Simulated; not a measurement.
# Na, PBE: a self-consistent calculation at fixed positions

Program: an electronic-structure code (development build), plane waves with its own PAW datasets. The cell is a known structure type with other elements put in, then strained and with its atoms displaced. It was generated, and needn't be a real material.

## Input

Lengths are in Å, energies in eV and positions fractional. Keys for the starting density, mixing and convergence are left out.

```yaml
crystal:
  lattice:
    - [-2.160278, 2.126346, 2.109957]
    - [2.219788, -2.102691, 2.145812]
    - [2.120623, 2.063036, -2.086302]
  atoms:
    - { symbol: Na, position: [0.93135, 0.946791, 0.903072] }
kpoints:
  mp_grid: { grid: [6, 6, 6], shift: [0.0, 0.5, 0.0] }
magnetization:
  spin_polarized: false
scf:
  occupations: { method: fermi_dirac, width: 0.0179 }
  lower_state_search: "off"
hamiltonian:
  pseudopotentials: { kind: paw }
  xc: pbe
basis:
  ecutwfc: 420
```

## Result

- Free energy: -1486.4109 eV per cell, -1486.4109 eV per atom (its zero depends on the PAW datasets)
- Energy extrapolated to zero smearing: -1486.4105 eV per cell
- Valence electrons: 9
- k-points at the start of the run: 108
- Spin: not polarised

Electrons near each atom are the smooth valence density's integral over a sphere (radii in Å: Na 1.40). The spheres may overlap, only waves up to 11 Å⁻¹ are summed, and the values aren't ionic charges.

| Atom | Electrons |
|---|---|
| Na 1 | 8.21 |

Long-wave Fourier components of the smooth valence density, as its integral over the cell times exp(-iG·r), in electrons:

| h k l | d, Å | Re | Im |
|---|---|---|---|
| 0 1 0 | 3.081 | 6.32 | 2.19 |
| 1 -1 0 | 3.042 | 6.62 | 0.65 |
| 1 0 0 | 3.002 | 6.02 | 2.77 |
| 1 0 -1 | 2.996 | 6.52 | -1.17 |
| 0 0 1 | 2.986 | 5.42 | 3.78 |
| 0 1 -1 | 2.968 | 6.35 | -1.79 |
| 1 -1 -1 | 2.169 | 4.93 | -2.77 |
| 1 1 -1 | 2.127 | 5.52 | 0.87 |
| 1 -1 1 | 2.094 | 4.20 | 3.58 |
| 1 -2 0 | 1.779 | 4.70 | -1.14 |
| 0 1 1 | 1.764 | 2.81 | 3.88 |
| 1 1 0 | 1.755 | 3.44 | 3.31 |
| 2 -1 -1 | 1.753 | 4.75 | -0.38 |
| 0 2 -1 | 1.752 | 4.76 | 0.28 |

This state isn't known to be the ground state.
